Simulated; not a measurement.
# Mn2S2, a composed functional: a self-consistent calculation at fixed positions

Program: an electronic-structure code (development build), plane waves with its own PAW datasets. The cell is a known structure type with other elements put in, then strained and with its atoms displaced. It was generated, and needn't be a real material.

## Input

Lengths are in Å, energies in eV and positions fractional. Keys for the starting density, mixing and convergence are left out.

```yaml
crystal:
  lattice:
    - [3.343809, -0.004188, 0.001473]
    - [-1.675531, 2.895819, -0.003895]
    - [0.002849, -0.007053, 6.466673]
  atoms:
    - { symbol: Mn, position: [0.321593, 0.660404, 0.241043], spin: 4.5 }
    - { symbol: Mn, position: [0.657101, 0.325946, 0.769341], spin: 4.5 }
    - { symbol: S, position: [0.998715, 0.012267, 0.003504] }
    - { symbol: S, position: [0.016916, 0.024827, 0.493806] }
kpoints:
  mp_grid: { grid: [6, 6, 3], shift: [0, 0, 0] }
magnetization:
  spin_polarized: true
scf:
  occupations: { method: fermi_dirac }
hamiltonian:
  pseudopotentials: { kind: paw }
  xc: { exchange: pbe, correlation: pbe, exx: { coeff: 0.126 } }
basis:
  ecutwfc: 420
```

## Result

- Free energy: -9603.9378 eV per cell, -2400.9844 eV per atom (its zero depends on the PAW datasets)
- Energy extrapolated to zero smearing: -9603.9376 eV per cell
- Valence electrons: 42
- k-points at the start of the run: 56
- Spin: collinear
- Total spin moment of the cell: about 0.0 μB

Electrons near each atom are the smooth valence density's integral over a sphere (radii in Å: Mn 1.40, S 1.32). The spheres may overlap, only waves up to 11 Å⁻¹ are summed, and the values aren't ionic charges. The spin moments are the program's own, from other spheres that don't overlap.

| Atom | Electrons | Spin moment, μB |
|---|---|---|
| Mn 1 | 14.22 | 4.04 |
| Mn 2 | 14.14 | -4.06 |
| S 3 | 5.66 | 0.00 |
| S 4 | 5.50 | 0.01 |

Long-wave Fourier components of the smooth valence density, as its integral over the cell times exp(-iG·r), in electrons:

| h k l | d, Å | Re | Im |
|---|---|---|---|
| 0 0 1 | 6.467 | 2.37 | -0.39 |
| 0 0 2 | 3.233 | -15.0 | 1.50 |
| 1 -1 0 | 2.898 | -5.27 | 0.10 |
| 0 1 0 | 2.894 | -5.05 | -1.04 |
| 1 0 0 | 2.892 | -4.96 | -0.94 |
| 1 -1 1 | 2.647 | 15.6 | -0.18 |
| 0 1 -1 | 2.643 | -17.3 | -1.04 |
| 1 -1 -1 | 2.643 | -17.2 | -0.78 |
| 1 0 -1 | 2.640 | 15.7 | 1.93 |
| 1 0 1 | 2.640 | -17.4 | -0.48 |
| 0 1 1 | 2.639 | 15.7 | 0.21 |
| 1 -1 2 | 2.160 | 12.9 | -0.25 |
| 0 1 -2 | 2.159 | 7.58 | 0.30 |
| 1 -1 -2 | 2.156 | 7.81 | 0.61 |

This state isn't known to be the ground state.
